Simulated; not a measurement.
# V2O2, r2SCAN +U: a self-consistent calculation at fixed positions

Program: an electronic-structure code (development build), plane waves with its own PAW datasets. The cell is a known structure type with other elements put in, at an estimated volume. It was generated, and needn't be a real material.

## Input

Lengths are in Å, energies in eV and positions fractional. Keys for the starting density, mixing and convergence are left out.

```yaml
crystal:
  lattice:
    - [2.29975606, 2.29975606, 0.0]
    - [-2.29975606, 2.29975606, 0.0]
    - [0.0, 0.0, 4.59951212]
  atoms:
    - { symbol: V, position: [0.0, 0.0, 0.0], spin: 3.0 }
    - { symbol: V, position: [0.5, 0.5, 0.5], spin: 3.0 }
    - { symbol: O, position: [0.5, 0.0, 0.25] }
    - { symbol: O, position: [0.0, 0.5, 0.75] }
kpoints:
  mp_grid: { grid: [6, 6, 4], shift: [0.5, 0.5, 0.0] }
magnetization:
  spin_polarized: true
scf:
  occupations: { method: fermi_dirac, width: 0.0324 }
hamiltonian:
  pseudopotentials: { kind: paw }
  xc: r2scan
  hubbard:
    projectors: all-electron-ortho-atomic
    sites: [{ species: V, l: d, u_eff: 3.25 }]
basis:
  ecutwfc: 500
```

## Result

- Free energy: -6970.0346 eV per cell, -1742.5087 eV per atom (its zero depends on the PAW datasets)
- Energy extrapolated to zero smearing: -6970.0338 eV per cell
- Valence electrons: 38
- k-points at the start of the run: 18
- Spin: collinear
- Total spin moment of the cell: about 5.9 μB

Electrons near each atom are the smooth valence density's integral over a sphere (radii in Å: V 1.40, O 0.95). The spheres may overlap, only waves up to 11 Å⁻¹ are summed, and the values aren't ionic charges. The spin moments are the program's own, from other spheres that don't overlap.

| Atom | Electrons | Spin moment, μB |
|---|---|---|
| V 1 | 12.53 | 1.97 |
| V 2 | 12.53 | 1.97 |
| O 3 | 5.85 | 0.03 |
| O 4 | 5.85 | 0.03 |

Long-wave Fourier components of the smooth valence density, as the integral over the cell of the density times exp(-iG·r), in electrons:

| h k l | d, Å | Re | Im |
|---|---|---|---|
| 0 1 1 | 2.655 | 15.2 | -8.31 |
| 0 1 -1 | 2.655 | 15.2 | 8.31 |
| 1 0 1 | 2.655 | 15.2 | 8.31 |
| 1 0 -1 | 2.655 | 15.2 | -8.31 |
| 0 0 2 | 2.300 | 6.17 | 0.00 |
| 1 1 0 | 2.300 | 6.17 | 0.00 |
| 1 -1 0 | 2.300 | 6.17 | 0.00 |
| 0 2 0 | 1.626 | 13.0 | 0.00 |
| 1 1 2 | 1.626 | 13.0 | 0.00 |
| 1 1 -2 | 1.626 | 13.0 | 0.00 |
| 1 -1 2 | 1.626 | 13.0 | 0.00 |
| 1 -1 -2 | 1.626 | 13.0 | 0.00 |
| 2 0 0 | 1.626 | 13.0 | 0.00 |
| 1 2 1 | 1.387 | 6.49 | 2.92 |

This state isn't known to be the ground state.
